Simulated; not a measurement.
# CuF3K, PBE: a self-consistent calculation at fixed positions

Program: an electronic-structure code (development build), plane waves with its own PAW datasets. The cell is a known structure type with other elements put in, at an estimated volume. It was generated, and needn't be a real material.

## Input

Lengths are in Å, energies in eV and positions fractional. Keys for the starting density, mixing and convergence are left out.

```yaml
crystal:
  lattice:
    - [4.14011923, 0.0, 0.0]
    - [0.0, 4.14011923, 0.0]
    - [0.0, 0.0, 4.14011923]
  atoms:
    - { symbol: Cu, position: [0.0, 0.0, 0.0], spin: 1.0 }
    - { symbol: F, position: [0.5, 0.0, 0.0] }
    - { symbol: F, position: [0.0, 0.5, 0.0] }
    - { symbol: F, position: [0.0, 0.0, 0.5] }
    - { symbol: K, position: [0.5, 0.5, 0.5] }
kpoints:
  mp_grid: { grid: [4, 4, 4], shift: [0.5, 0.5, 0.5] }
magnetization:
  spin_polarized: true
scf:
  occupations: { method: fermi_dirac, width: 0.022 }
hamiltonian:
  pseudopotentials: { kind: paw }
  xc: pbe
basis:
  ecutwfc: 420
```

## Result

- Free energy: -10590.1357 eV per cell, -2118.0271 eV per atom (its zero depends on the PAW datasets)
- Energy extrapolated to zero smearing: -10590.1357 eV per cell
- Valence electrons: 49
- k-points at the start of the run: 4
- Spin: collinear
- Total spin moment of the cell: about 1.0 μB

Electrons near each atom are the smooth valence density's integral over a sphere (radii in Å: Cu 1.40, F 0.96, K 1.40). The spheres may overlap, only waves up to 11 Å⁻¹ are summed, and the values aren't ionic charges. The spin moments are the program's own, from other spheres that don't overlap.

| Atom | Electrons | Spin moment, μB |
|---|---|---|
| Cu 1 | 18.40 | 0.73 |
| F 2 | 6.68 | 0.09 |
| F 3 | 6.68 | 0.09 |
| F 4 | 6.68 | 0.09 |
| K 5 | 7.83 | 0.00 |

Long-wave Fourier components of the smooth valence density, as the integral over the cell of the density times exp(-iG·r), in electrons:

| h k l | d, Å | Re | Im |
|---|---|---|---|
| 0 0 1 | 4.140 | 15.9 | 0.00 |
| 0 1 0 | 4.140 | 15.9 | 0.00 |
| 1 0 0 | 4.140 | 15.9 | 0.00 |
| 0 1 1 | 2.928 | 13.7 | 0.00 |
| 0 1 -1 | 2.928 | 13.7 | 0.00 |
| 1 0 1 | 2.928 | 13.7 | 0.00 |
| 1 0 -1 | 2.928 | 13.7 | 0.00 |
| 1 1 0 | 2.928 | 13.7 | 0.00 |
| 1 -1 0 | 2.928 | 13.7 | 0.00 |
| 1 1 1 | 2.390 | -5.24 | 0.00 |
| 1 1 -1 | 2.390 | -5.24 | 0.00 |
| 1 -1 1 | 2.390 | -5.24 | 0.00 |
| 1 -1 -1 | 2.390 | -5.24 | 0.00 |
| 0 0 2 | 2.070 | 27.2 | 0.00 |

This state isn't known to be the ground state.
